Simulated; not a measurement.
# YbFe2Co2, PBE: a self-consistent calculation at fixed positions

Program: an electronic-structure code (development build), plane waves with its own PAW datasets. The cell is a known structure type with other elements put in, at an estimated volume. It was generated, and needn't be a real material.

## Input

Lengths are in Å, energies in eV and positions fractional. Keys for the starting density, mixing and convergence are left out.

```yaml
crystal:
  lattice:
    - [3.91583595, 0.0, 0.0]
    - [-1.95791798, 3.39121567, 0.0]
    - [0.0, 0.0, 6.44181876]
  atoms:
    - { symbol: Yb, position: [0.0, 0.0, 0.0], spin: 1.0 }
    - { symbol: Fe, position: [0.3333, 0.6667, 0.62], spin: -4.0 }
    - { symbol: Fe, position: [0.6667, 0.3333, 0.38], spin: 4.0 }
    - { symbol: Co, position: [0.3333, 0.6667, 0.26], spin: -3.0 }
    - { symbol: Co, position: [0.6667, 0.3333, 0.74], spin: 3.0 }
kpoints:
  mp_grid: { grid: [5, 5, 3], shift: [0.0, 0.0, 0.0] }
magnetization:
  spin_polarized: true
scf:
  occupations: { method: fermi_dirac }
hamiltonian:
  pseudopotentials: { kind: paw }
  xc: pbe
basis:
  ecutwfc: 420
```

## Result

- Free energy: -33006.2073 eV per cell, -6601.2415 eV per atom (its zero depends on the PAW datasets)
- Energy extrapolated to zero smearing: -33006.1034 eV per cell
- Valence electrons: 90
- k-points at the start of the run: 24
- Spin: collinear
- Total spin moment of the cell: about -8.4 μB

Electrons near each atom are the smooth valence density's integral over a sphere (radii in Å: Yb 1.40, Fe 1.40, Co 1.39). The spheres may overlap, only waves up to 11 Å⁻¹ are summed, and the values aren't ionic charges. The spin moments are the program's own, from other spheres that don't overlap.

| Atom | Electrons | Spin moment, μB |
|---|---|---|
| Yb 1 | 22.09 | -0.26 |
| Fe 2 | 15.57 | -2.72 |
| Fe 3 | 15.57 | -2.72 |
| Co 4 | 16.76 | -1.38 |
| Co 5 | 16.76 | -1.38 |

Long-wave Fourier components of the smooth valence density, as its integral over the cell times exp(-iG·r), in electrons:

| h k l | d, Å | Re | Im |
|---|---|---|---|
| 0 0 1 | 6.442 | -1.79 | 0.00 |
| 0 1 0 | 3.391 | -7.89 | 0.00 |
| 1 0 0 | 3.391 | -7.89 | 0.00 |
| 1 -1 0 | 3.391 | -7.92 | 0.00 |
| 0 0 2 | 3.221 | -7.31 | 0.00 |
| 0 1 1 | 3.001 | 33.7 | 0.00 |
| 0 1 -1 | 3.001 | 17.2 | 0.00 |
| 1 0 1 | 3.001 | 17.2 | 0.00 |
| 1 0 -1 | 3.001 | 33.7 | 0.00 |
| 1 -1 1 | 3.001 | 33.7 | 0.00 |
| 1 -1 -1 | 3.001 | 17.2 | 0.00 |
| 0 1 2 | 2.335 | 38.0 | 0.00 |
| 0 1 -2 | 2.335 | 9.76 | 0.00 |
| 1 0 2 | 2.335 | 9.76 | 0.00 |

This state isn't known to be the ground state.
